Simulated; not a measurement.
# SnSe2, LDA: a self-consistent calculation at fixed positions

Program: an electronic-structure code (development build), plane waves with its own PAW datasets. The cell is a slab in vacuum. It was generated, and needn't be a real material.

## Input

Lengths are in Å, energies in eV and positions fractional. Keys for the starting density, mixing and convergence are left out.

```yaml
crystal:
  lattice:
    - [6.507383, 0.0, 0.0]
    - [3.197262, 6.074207, 0.0]
    - [0.0, 0.0, 18.39024642]
  atoms:
    - { symbol: Sn, position: [0.596924, 0.944014, 0.53779847] }
    - { symbol: Se, position: [0.301129, 0.248558, 0.46220153] }
    - { symbol: Se, position: [0.389776, 0.717906, 0.52731967] }
kpoints:
  mp_grid: { grid: [3, 3, 1], shift: [0.5, 0.0, 0.0] }
magnetization:
  spin_polarized: false
scf:
  occupations: { method: fermi_dirac, width: 0.0392 }
  lower_state_search: "off"
hamiltonian:
  pseudopotentials: { kind: paw }
  xc: lda
efield:
  axis: 3
  dipole_correction: true
basis:
  ecutwfc: 420
```

## Result

- Free energy: -16642.9294 eV per cell, -5547.6431 eV per atom (its zero depends on the PAW datasets)
- Energy extrapolated to zero smearing: -16642.9081 eV per cell
- Valence electrons: 46
- k-points at the start of the run: 5
- Spin: not polarised

Electrons near each atom are the smooth valence density's integral over a sphere (radii in Å: Sn 1.40, Se 1.40). The spheres may overlap, only waves up to 11 Å⁻¹ are summed, and the values aren't ionic charges.

| Atom | Electrons |
|---|---|
| Sn 1 | 12.20 |
| Se 2 | 14.74 |
| Se 3 | 14.75 |

Long-wave Fourier components of the smooth valence density, as its integral over the cell times exp(-iG·r), in electrons:

| h k l | d, Å | Re | Im |
|---|---|---|---|
| 0 0 1 | 18.390 | -44.3 | 2.17 |
| 0 0 2 | 9.195 | 39.4 | -4.06 |
| 0 0 3 | 6.130 | -32.4 | 5.49 |
| 0 1 0 | 6.074 | 8.33 | 3.78 |
| 0 1 1 | 5.768 | -14.6 | -1.77 |
| 0 1 -1 | 5.768 | -1.24 | -5.81 |
| 1 0 0 | 5.758 | -24.9 | -15.9 |
| 1 1 0 | 5.714 | -13.6 | -1.66 |
| 1 0 1 | 5.495 | 21.0 | 12.5 |
| 1 0 -1 | 5.495 | 27.2 | 18.4 |
| 1 1 1 | 5.457 | 14.7 | 4.15 |
| 1 1 -1 | 5.457 | 11.0 | -0.71 |
| 0 1 2 | 5.068 | 19.4 | 0.08 |
| 0 1 -2 | 5.068 | -5.80 | 7.57 |

This state isn't known to be the ground state.
